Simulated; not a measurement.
# BaEr2CoO5, a composed functional: a self-consistent calculation at fixed positions

Program: an electronic-structure code (development build), plane waves with its own PAW datasets. The cell is a slab in vacuum. It was generated, and needn't be a real material.

## Input

Lengths are in Å, energies in eV and positions fractional. Keys for the starting density, mixing and convergence are left out.

```yaml
crystal:
  lattice:
    - [6.670023, 0.0, 0.0]
    - [-3.038044, -6.056333, 0.0]
    - [0.0, 0.0, 19.61133335]
  atoms:
    - { symbol: Ba, position: [0.270518, 0.270117, 0.54900941] }
    - { symbol: Er, position: [0.808918, 0.396611, 0.47417326], spin: 3.0 }
    - { symbol: Er, position: [0.387649, 0.785991, 0.48406405], spin: 3.0 }
    - { symbol: Co, position: [0.755361, 0.735913, 0.56657715], spin: 3.0 }
    - { symbol: O, position: [0.6039, 0.586971, 0.47559265] }
    - { symbol: O, position: [0.163492, 0.421945, 0.44557377] }
    - { symbol: O, position: [0.786145, 0.076587, 0.52674169] }
    - { symbol: O, position: [0.057991, 0.757603, 0.52101104] }
    - { symbol: O, position: [0.450716, 0.135593, 0.43342285] }
kpoints:
  mp_grid: { grid: [3, 3, 1], shift: [0.0, 0.0, 0.0] }
magnetization:
  spin_polarized: true
scf:
  occupations: { method: fermi_dirac }
hamiltonian:
  pseudopotentials: { kind: paw }
  xc:
    exchange: { pbe: { weight: 1.0, kappa: 1.019, mu: 0.2299 } }
    correlation: lda
efield:
  axis: 3
  dipole_correction: true
basis:
  ecutwfc: 420
```

## Result

- Free energy: -38448.4724 eV per cell, -4272.0525 eV per atom (its zero depends on the PAW datasets)
- Energy extrapolated to zero smearing: -38448.3778 eV per cell
- Valence electrons: 101
- k-points at the start of the run: 5
- Spin: collinear
- Total spin moment of the cell: about 9.0 μB

Electrons near each atom are the smooth valence density's integral over a sphere (radii in Å: Ba 1.40, Er 1.40, Co 1.39, O 0.95). The spheres may overlap, only waves up to 11 Å⁻¹ are summed, and the values aren't ionic charges. The spin moments are the program's own, from other spheres that don't overlap.

| Atom | Electrons | Spin moment, μB |
|---|---|---|
| Ba 1 | 7.38 | 0.00 |
| Er 2 | 19.84 | 2.77 |
| Er 3 | 19.83 | 2.75 |
| Co 4 | 16.08 | 2.07 |
| O 5 | 5.60 | 0.22 |
| O 6 | 5.56 | 0.21 |
| O 7 | 5.51 | 0.14 |
| O 8 | 5.59 | 0.15 |
| O 9 | 5.48 | 0.36 |

Long-wave Fourier components of the smooth valence density, as its integral over the cell times exp(-iG·r), in electrons:

| h k l | d, Å | Re | Im |
|---|---|---|---|
| 0 0 1 | 19.611 | -96.5 | 0.34 |
| 0 0 2 | 9.806 | 83.9 | 0.17 |
| 0 0 3 | 6.537 | -65.9 | -1.98 |
| 0 1 0 | 6.056 | -14.0 | 14.2 |
| 1 0 0 | 5.962 | -8.40 | 14.0 |
| 0 1 1 | 5.787 | 6.78 | -10.8 |
| 0 1 -1 | 5.787 | 20.3 | -16.7 |
| 1 -1 0 | 5.720 | -9.07 | -0.49 |
| 1 0 1 | 5.704 | 2.83 | -10.1 |
| 1 0 -1 | 5.704 | 13.2 | -16.3 |
| 1 -1 1 | 5.491 | 9.98 | 12.0 |
| 1 -1 -1 | 5.491 | 10.4 | -11.6 |
| 0 1 2 | 5.153 | -0.29 | 6.65 |
| 0 1 -2 | 5.153 | -24.4 | 18.4 |

This state isn't known to be the ground state. An open f shell has many self-consistent states, and a run often ends in a higher one.
